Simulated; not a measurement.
# GdPd3B, r2SCAN: a self-consistent calculation at fixed positions

Program: an electronic-structure code (development build), plane waves with its own PAW datasets. The cell is disordered. It was generated, and needn't be a real material.

## Input

Lengths are in Å, energies in eV and positions fractional. Keys for the starting density, mixing and convergence are left out.

```yaml
crystal:
  lattice:
    - [4.229316, -0.280002, -0.014084]
    - [-0.4076, 4.660109, 0.176186]
    - [0.809957, 0.314509, 4.06912]
  atoms:
    - { symbol: Gd, position: [0.562093, 0.251404, 0.852813] }
    - { symbol: Pd, position: [0.578443, 0.802635, 0.348175] }
    - { symbol: Pd, position: [0.055899, 0.943678, 0.602079] }
    - { symbol: Pd, position: [0.054041, 0.593743, 0.090287] }
    - { symbol: B, position: [0.169776, 0.459306, 0.559632] }
kpoints:
  mp_grid: { grid: [5, 4, 5], shift: [0.5, 0.5, 0.0] }
magnetization:
  spin_polarized: false
scf:
  occupations: { method: gaussian, width: 0.1893 }
  lower_state_search: standard
hamiltonian:
  pseudopotentials: { kind: paw }
  xc: r2scan
basis:
  ecutwfc: 500
```

## Result

- Free energy: -30452.8294 eV per cell, -6090.5659 eV per atom (its zero depends on the PAW datasets)
- Energy extrapolated to zero smearing: -30452.7825 eV per cell
- Valence electrons: 75
- k-points at the start of the run: 50
- Spin: not polarised

Electrons near each atom are the smooth valence density's integral over a sphere (radii in Å: Gd 1.40, Pd 1.40, B 1.15). The spheres may overlap, only waves up to 11 Å⁻¹ are summed, and the values aren't ionic charges.

| Atom | Electrons |
|---|---|
| Gd 1 | 15.99 |
| Pd 2 | 17.65 |
| Pd 3 | 17.63 |
| Pd 4 | 17.63 |
| B 5 | 2.80 |

Long-wave Fourier components of the smooth valence density, as its integral over the cell times exp(-iG·r), in electrons:

| h k l | d, Å | Re | Im |
|---|---|---|---|
| 0 1 0 | 4.589 | 4.18 | 12.9 |
| 1 0 0 | 4.101 | 3.03 | 0.34 |
| 0 0 1 | 4.055 | -1.53 | 0.52 |
| 1 -1 0 | 3.363 | -5.21 | -7.91 |
| 0 1 1 | 3.251 | 0.81 | -2.19 |
| 1 0 1 | 3.232 | 2.13 | 1.91 |
| 0 1 -1 | 2.863 | -35.3 | -17.6 |
| 1 1 0 | 2.823 | -0.69 | 11.3 |
| 1 -1 1 | 2.688 | -0.13 | -3.02 |
| 1 0 -1 | 2.628 | -1.69 | -1.23 |
| 1 1 1 | 2.599 | -14.6 | 33.5 |
| 1 -1 -1 | 2.499 | -33.4 | -14.0 |
| 0 2 0 | 2.294 | -4.22 | 3.58 |
| 1 -2 0 | 2.170 | 24.7 | -3.01 |

This state isn't known to be the ground state.
